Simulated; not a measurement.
# GeAsO4, PBE: a self-consistent calculation at fixed positions

Program: an electronic-structure code (development build), plane waves with its own PAW datasets. The cell is a known structure type with other elements put in, at an estimated volume. It was generated, and needn't be a real material.

## Input

Lengths are in Å, energies in eV and positions fractional. Keys for the starting density, mixing and convergence are left out.

```yaml
crystal:
  lattice:
    - [-2.49108, 2.49108, 3.375668]
    - [2.49108, -2.49108, 3.375668]
    - [2.49108, 2.49108, -3.375668]
  atoms:
    - { symbol: Ge, position: [0.0, 0.0, 0.0] }
    - { symbol: As, position: [0.25, 0.75, 0.5] }
    - { symbol: O, position: [0.389, 0.35, 0.503] }
    - { symbol: O, position: [0.65, 0.153, 0.039] }
    - { symbol: O, position: [0.847, 0.886, 0.497] }
    - { symbol: O, position: [0.114, 0.611, 0.961] }
kpoints:
  mp_grid: { grid: [5, 5, 5], shift: [0.0, 0.0, 0.0] }
magnetization:
  spin_polarized: false
scf:
  occupations: { method: fermi_dirac, width: 0.0231 }
  lower_state_search: "off"
hamiltonian:
  pseudopotentials: { kind: paw }
  xc: pbe
basis:
  ecutwfc: 420
```

## Result

- Free energy: -11414.5627 eV per cell, -1902.4271 eV per atom (its zero depends on the PAW datasets)
- Energy extrapolated to zero smearing: -11414.5552 eV per cell
- Valence electrons: 53
- k-points at the start of the run: 21
- Spin: not polarised

Electrons near each atom are the smooth valence density's integral over a sphere (radii in Å: Ge 1.40, As 1.40, O 0.95). The spheres may overlap, only waves up to 11 Å⁻¹ are summed, and the values aren't ionic charges.

| Atom | Electrons |
|---|---|
| Ge 1 | 13.40 |
| As 2 | 13.78 |
| O 3 | 5.48 |
| O 4 | 5.48 |
| O 5 | 5.48 |
| O 6 | 5.48 |

Long-wave Fourier components of the smooth valence density, as its integral over the cell times exp(-iG·r), in electrons:

| h k l | d, Å | Re | Im |
|---|---|---|---|
| 0 1 0 | 4.009 | 10.6 | 9.65 |
| 0 1 -1 | 4.009 | 10.6 | -9.65 |
| 1 0 0 | 4.009 | 10.6 | -9.65 |
| 1 0 -1 | 4.009 | 10.6 | 9.65 |
| 0 0 1 | 3.523 | -0.80 | 0.00 |
| 1 -1 0 | 3.523 | -0.80 | 0.00 |
| 1 1 -1 | 3.376 | 1.23 | 0.00 |
| 1 -1 1 | 2.491 | 2.33 | 0.00 |
| 1 -1 -1 | 2.491 | 2.33 | 0.00 |
| 0 2 -1 | 2.437 | 17.0 | -14.7 |
| 1 1 0 | 2.437 | 17.0 | 14.7 |
| 1 1 -2 | 2.437 | 17.0 | 14.7 |
| 2 0 -1 | 2.437 | 17.0 | -14.7 |
| 0 1 1 | 2.116 | 5.59 | -8.61 |

This state isn't known to be the ground state.
